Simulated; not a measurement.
# ReMgGeH, BLYP: a self-consistent calculation at fixed positions

Program: an electronic-structure code (development build), plane waves with its own PAW datasets. The cell is a known structure type with other elements put in, at an estimated volume. It was generated, and needn't be a real material.

## Input

Lengths are in Å, energies in eV and positions fractional. Keys for the starting density, mixing and convergence are left out.

```yaml
crystal:
  lattice:
    - [1.903938, 3.297716, 0.0]
    - [-1.903938, 3.297716, 0.0]
    - [0.0, 0.0, 4.571426]
  atoms:
    - { symbol: Re, position: [0.0, 0.0, 0.0] }
    - { symbol: Mg, position: [0.66667, 0.66666, 0.5395] }
    - { symbol: Ge, position: [0.33333, 0.33334, 0.4551] }
    - { symbol: H, position: [0.66667, 0.66666, 0.8703] }
kpoints:
  mp_grid: { grid: [6, 6, 4], shift: [0.0, 0.0, 0.0] }
magnetization:
  spin_polarized: false
scf:
  occupations: { method: fermi_dirac }
  lower_state_search: "off"
hamiltonian:
  pseudopotentials: { kind: paw }
  xc: blyp
basis:
  ecutwfc: 420
```

## Result

- Free energy: -17134.2686 eV per cell, -4283.5672 eV per atom (its zero depends on the PAW datasets)
- Energy extrapolated to zero smearing: -17134.2021 eV per cell
- Valence electrons: 40
- k-points at the start of the run: 24
- Spin: not polarised

Electrons near each atom are the smooth valence density's integral over a sphere (radii in Å: Re 1.40, Mg 1.40, Ge 1.40, H 0.66). The spheres may overlap, only waves up to 11 Å⁻¹ are summed, and the values aren't ionic charges.

| Atom | Electrons |
|---|---|
| Re 1 | 13.16 |
| Mg 2 | 9.97 |
| Ge 3 | 13.29 |
| H 4 | 0.70 |

Long-wave Fourier components of the smooth valence density, as its integral over the cell times exp(-iG·r), in electrons:

| h k l | d, Å | Re | Im |
|---|---|---|---|
| 0 0 1 | 4.571 | -7.43 | -0.59 |
| 0 1 0 | 3.298 | -0.15 | -1.81 |
| 1 0 0 | 3.298 | -0.15 | -1.81 |
| 1 1 0 | 3.298 | -0.15 | 1.81 |
| 0 1 1 | 2.675 | 10.5 | 2.43 |
| 0 1 -1 | 2.675 | 18.5 | 2.08 |
| 1 0 1 | 2.675 | 10.5 | 2.43 |
| 1 0 -1 | 2.675 | 18.5 | 2.08 |
| 1 1 1 | 2.675 | 18.5 | -2.08 |
| 1 1 -1 | 2.675 | 10.5 | -2.43 |
| 0 0 2 | 2.286 | 17.9 | 1.92 |
| 1 2 0 | 1.904 | 17.1 | 0.00 |
| 1 -1 0 | 1.904 | 17.1 | 0.00 |
| 2 1 0 | 1.904 | 17.1 | 0.00 |

This state isn't known to be the ground state.
